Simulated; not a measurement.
# Pt2HCd, r2SCAN: a self-consistent calculation at fixed positions

Program: an electronic-structure code (development build), plane waves with its own PAW datasets. The cell is a known structure type with other elements put in, then strained and with its atoms displaced. It was generated, and needn't be a real material.

## Input

Lengths are in Å, energies in eV and positions fractional. Keys for the starting density, mixing and convergence are left out.

```yaml
crystal:
  lattice:
    - [2.75713, -0.018118, 0.060704]
    - [-0.018118, 2.860116, -0.032956]
    - [0.15155, -0.082277, 7.182032]
  atoms:
    - { symbol: Pt, position: [0.529217, 0.541391, 0.225515] }
    - { symbol: Pt, position: [0.383533, 0.41085, 0.747485] }
    - { symbol: H, position: [0.052321, 0.887239, 0.001787] }
    - { symbol: Cd, position: [0.013611, 0.97792, 0.494881] }
kpoints:
  mp_grid: { grid: [6, 6, 3], shift: [0.0, 0.0, 0.5] }
magnetization:
  spin_polarized: false
scf:
  occupations: { method: gaussian, width: 0.0289 }
  lower_state_search: "off"
hamiltonian:
  pseudopotentials: { kind: paw }
  xc: r2scan
basis:
  ecutwfc: 500
```

## Result

- Free energy: -33356.0300 eV per cell, -8339.0075 eV per atom (its zero depends on the PAW datasets)
- Energy extrapolated to zero smearing: -33356.0295 eV per cell
- Valence electrons: 57
- k-points at the start of the run: 56
- Spin: not polarised

Electrons near each atom are the smooth valence density's integral over a sphere (radii in Å: Pt 1.40, H 0.66, Cd 1.40). The spheres may overlap, only waves up to 11 Å⁻¹ are summed, and the values aren't ionic charges.

| Atom | Electrons |
|---|---|
| Pt 1 | 16.97 |
| Pt 2 | 17.07 |
| H 3 | 0.45 |
| Cd 4 | 19.26 |

Long-wave Fourier components of the smooth valence density, as its integral over the cell times exp(-iG·r), in electrons:

| h k l | d, Å | Re | Im |
|---|---|---|---|
| 0 0 1 | 7.176 | -15.3 | -0.41 |
| 0 0 2 | 3.588 | -8.95 | -3.27 |
| 0 1 0 | 2.859 | -5.52 | -0.67 |
| 1 0 0 | 2.755 | -4.13 | -6.13 |
| 0 1 -1 | 2.677 | -20.8 | -1.52 |
| 0 1 1 | 2.636 | -5.34 | -0.26 |
| 1 0 1 | 2.610 | -4.87 | 3.03 |
| 1 0 -1 | 2.536 | -20.2 | -0.47 |
| 0 0 3 | 2.392 | -13.9 | -1.93 |
| 0 1 -2 | 2.261 | 24.2 | 0.80 |
| 1 0 2 | 2.232 | 23.9 | 5.86 |
| 0 1 2 | 2.212 | 24.2 | 6.92 |
| 1 0 -2 | 2.141 | 22.1 | -0.37 |
| 1 -1 0 | 1.996 | 21.8 | -0.74 |

This state isn't known to be the ground state.
